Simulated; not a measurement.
# F2S2Pr2, r2SCAN: a self-consistent calculation at fixed positions

Program: an electronic-structure code (development build), plane waves with its own PAW datasets. The cell is a slab in vacuum. It was generated, and needn't be a real material.

## Input

Lengths are in Å, energies in eV and positions fractional. Keys for the starting density, mixing and convergence are left out.

```yaml
crystal:
  lattice:
    - [3.846132, 0.0, 0.0]
    - [0.219036, 6.67252, 0.0]
    - [0.0, 0.0, 13.57591]
  atoms:
    - { symbol: F, position: [0.213465, 0.992013, 0.065977] }
    - { symbol: F, position: [0.763643, 0.00778, 0.200845] }
    - { symbol: S, position: [0.322557, 0.637457, 0.208649] }
    - { symbol: S, position: [0.729277, 0.388955, 0.083928] }
    - { symbol: Pr, position: [0.295967, 0.22946, 0.221613], spin: 2.0 }
    - { symbol: Pr, position: [0.733433, 0.782024, 0.078459], spin: 2.0 }
kpoints:
  mp_grid: { grid: [5, 3, 1], shift: [0.5, 0.0, 0.0] }
magnetization:
  spin_polarized: true
scf:
  occupations: { method: fermi_dirac }
hamiltonian:
  pseudopotentials: { kind: paw }
  xc: r2scan
basis:
  ecutwfc: 500
```

## Result

- Free energy: -17338.0104 eV per cell, -2889.6684 eV per atom (its zero depends on the PAW datasets)
- Energy extrapolated to zero smearing: -17337.9763 eV per cell
- Valence electrons: 52
- k-points at the start of the run: 8
- Spin: collinear
- Total spin moment of the cell: about 4.0 μB

Electrons near each atom are the smooth valence density's integral over a sphere (radii in Å: F 0.96, S 1.32, Pr 1.40). The spheres may overlap, only waves up to 11 Å⁻¹ are summed, and the values aren't ionic charges. The spin moments are the program's own, from other spheres that don't overlap.

| Atom | Electrons | Spin moment, μB |
|---|---|---|
| F 1 | 6.74 | -0.01 |
| F 2 | 6.78 | -0.01 |
| S 3 | 5.41 | -0.15 |
| S 4 | 5.38 | -0.16 |
| Pr 5 | 10.44 | 2.12 |
| Pr 6 | 10.53 | 1.92 |

Long-wave Fourier components of the smooth valence density, as the integral over the cell of the density times exp(-iG·r), in electrons:

| h k l | d, Å | Re | Im |
|---|---|---|---|
| 0 0 1 | 13.576 | 28.1 | -36.0 |
| 0 0 2 | 6.788 | -7.04 | -28.9 |
| 0 1 0 | 6.673 | 9.30 | 0.54 |
| 0 1 1 | 5.988 | 2.95 | -1.09 |
| 0 1 -1 | 5.988 | 8.84 | 10.9 |
| 0 1 2 | 4.758 | 3.20 | 2.93 |
| 0 1 -2 | 4.758 | -3.43 | 14.7 |
| 0 0 3 | 4.525 | -9.82 | -4.62 |
| 1 0 0 | 3.844 | -3.14 | 0.72 |
| 0 1 3 | 3.745 | 8.17 | 1.21 |
| 0 1 -3 | 3.745 | -11.2 | 4.46 |
| 1 0 1 | 3.699 | -1.80 | 6.88 |
| 1 0 -1 | 3.699 | 0.95 | 0.64 |
| 0 0 4 | 3.394 | 3.96 | -2.10 |

This state isn't known to be the ground state. An open f shell has many self-consistent states, and a run often ends in a higher one.
